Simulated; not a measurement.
# Ge12N15, a composed functional: a self-consistent calculation at fixed positions

Program: an electronic-structure code (development build), plane waves with its own PAW datasets. The cell is a crystal's, with a point defect. It was generated, and needn't be a real material.

## Input

Lengths are in Å, energies in eV and positions fractional. Keys for the starting density, mixing and convergence are left out.

```yaml
crystal:
  lattice:
    - [-4.220205, 0.017357, 4.12751]
    - [4.378015, -0.013354, 4.28532]
    - [-0.030711, 8.34715, 0.004003]
  atoms:
    - { symbol: Ge, position: [0.014809, 0.248606, 0.616891] }
    - { symbol: Ge, position: [0.488697, 0.750045, 0.105663] }
    - { symbol: Ge, position: [0.263565, 0.489469, 0.873601] }
    - { symbol: Ge, position: [0.749417, 0.999218, 0.36181] }
    - { symbol: Ge, position: [0.256379, 0.019647, 0.377562] }
    - { symbol: Ge, position: [0.749762, 0.519887, 0.870913] }
    - { symbol: Ge, position: [0.004285, 0.780523, 0.623574] }
    - { symbol: Ge, position: [0.491756, 0.244983, 0.116555] }
    - { symbol: Ge, position: [0.015768, 0.007965, 0.998984] }
    - { symbol: Ge, position: [0.497095, 0.482332, 0.507654] }
    - { symbol: Ge, position: [0.014037, 0.496775, 0.252058] }
    - { symbol: Ge, position: [0.511846, 0.013666, 0.752293] }
    - { symbol: "N", position: [0.993703, 0.769271, 0.381763] }
    - { symbol: "N", position: [0.494099, 0.255679, 0.8858] }
    - { symbol: "N", position: [0.295019, 0.004194, 0.13988] }
    - { symbol: "N", position: [0.765927, 0.492666, 0.633919] }
    - { symbol: "N", position: [0.270762, 0.504836, 0.126076] }
    - { symbol: "N", position: [0.754264, 0.982166, 0.618451] }
    - { symbol: "N", position: [0.019629, 0.258353, 0.859135] }
    - { symbol: "N", position: [0.491139, 0.758715, 0.367345] }
    - { symbol: "N", position: [0.220874, 0.995244, 0.611479] }
    - { symbol: "N", position: [0.732751, 0.51283, 0.116169] }
    - { symbol: "N", position: [0.998398, 0.725879, 0.876227] }
    - { symbol: "N", position: [0.490873, 0.237557, 0.363955] }
    - { symbol: "N", position: [0.005384, 0.239095, 0.381431] }
    - { symbol: "N", position: [0.507538, 0.746686, 0.880527] }
    - { symbol: "N", position: [0.240981, 0.513693, 0.626446] }
kpoints:
  mp_grid: { grid: [3, 3, 2], shift: [0.5, 0.5, 0.0] }
magnetization:
  spin_polarized: false
scf:
  occupations: { method: fermi_dirac }
  lower_state_search: "off"
hamiltonian:
  pseudopotentials: { kind: paw }
  xc: { exchange: r2scan, correlation: pbesol }
basis:
  ecutwfc: 500
```

## Result

- Free energy: -57484.8079 eV per cell, -2129.0670 eV per atom (its zero depends on the PAW datasets)
- Energy extrapolated to zero smearing: -57484.7686 eV per cell
- Valence electrons: 243
- k-points at the start of the run: 10
- Spin: not polarised

Electrons near each atom are the smooth valence density's integral over a sphere (radii in Å: Ge 1.40, N 1.02). The spheres may overlap, only waves up to 11 Å⁻¹ are summed, and the values aren't ionic charges.

| Atom | Electrons |
|---|---|
| Ge 1 | 13.57 |
| Ge 2 | 13.71 |
| Ge 3 | 13.53 |
| Ge 4 | 13.21 |
| Ge 5 | 13.83 |
| Ge 6 | 13.64 |
| Ge 7 | 13.78 |
| Ge 8 | 13.67 |
| Ge 9 | 13.19 |
| Ge 10 | 13.76 |
| Ge 11 | 13.56 |
| Ge 12 | 13.65 |
| N 13 | 4.95 |
| N 14 | 5.09 |
| N 15 | 5.09 |
| N 16 | 4.98 |
| N 17 | 5.09 |
| N 18 | 5.07 |
| N 19 | 4.98 |
| N 20 | 4.86 |
| N 21 | 5.13 |
| N 22 | 4.90 |
| N 23 | 4.98 |
| N 24 | 5.06 |
| N 25 | 5.05 |
| N 26 | 5.06 |
| N 27 | 5.05 |

Long-wave Fourier components of the smooth valence density, as its integral over the cell times exp(-iG·r), in electrons:

| h k l | d, Å | Re | Im |
|---|---|---|---|
| 0 0 1 | 8.347 | -2.27 | 4.36 |
| 0 1 0 | 6.125 | -1.34 | -3.00 |
| 1 0 0 | 5.902 | -2.27 | -9.65 |
| 0 1 -1 | 4.948 | -14.3 | 12.4 |
| 0 1 1 | 4.928 | -17.3 | -6.63 |
| 1 0 1 | 4.832 | -20.8 | 8.59 |
| 1 0 -1 | 4.806 | -11.0 | -13.4 |
| 1 -1 0 | 4.297 | 7.56 | -4.22 |
| 1 1 0 | 4.204 | -3.28 | -1.57 |
| 0 0 2 | 4.173 | 2.87 | 4.05 |
| 1 -1 1 | 3.832 | -2.39 | 2.40 |
| 1 -1 -1 | 3.809 | 0.20 | -5.72 |
| 1 1 1 | 3.757 | -4.08 | -2.28 |
| 1 1 -1 | 3.753 | 0.14 | -6.09 |

This state isn't known to be the ground state.
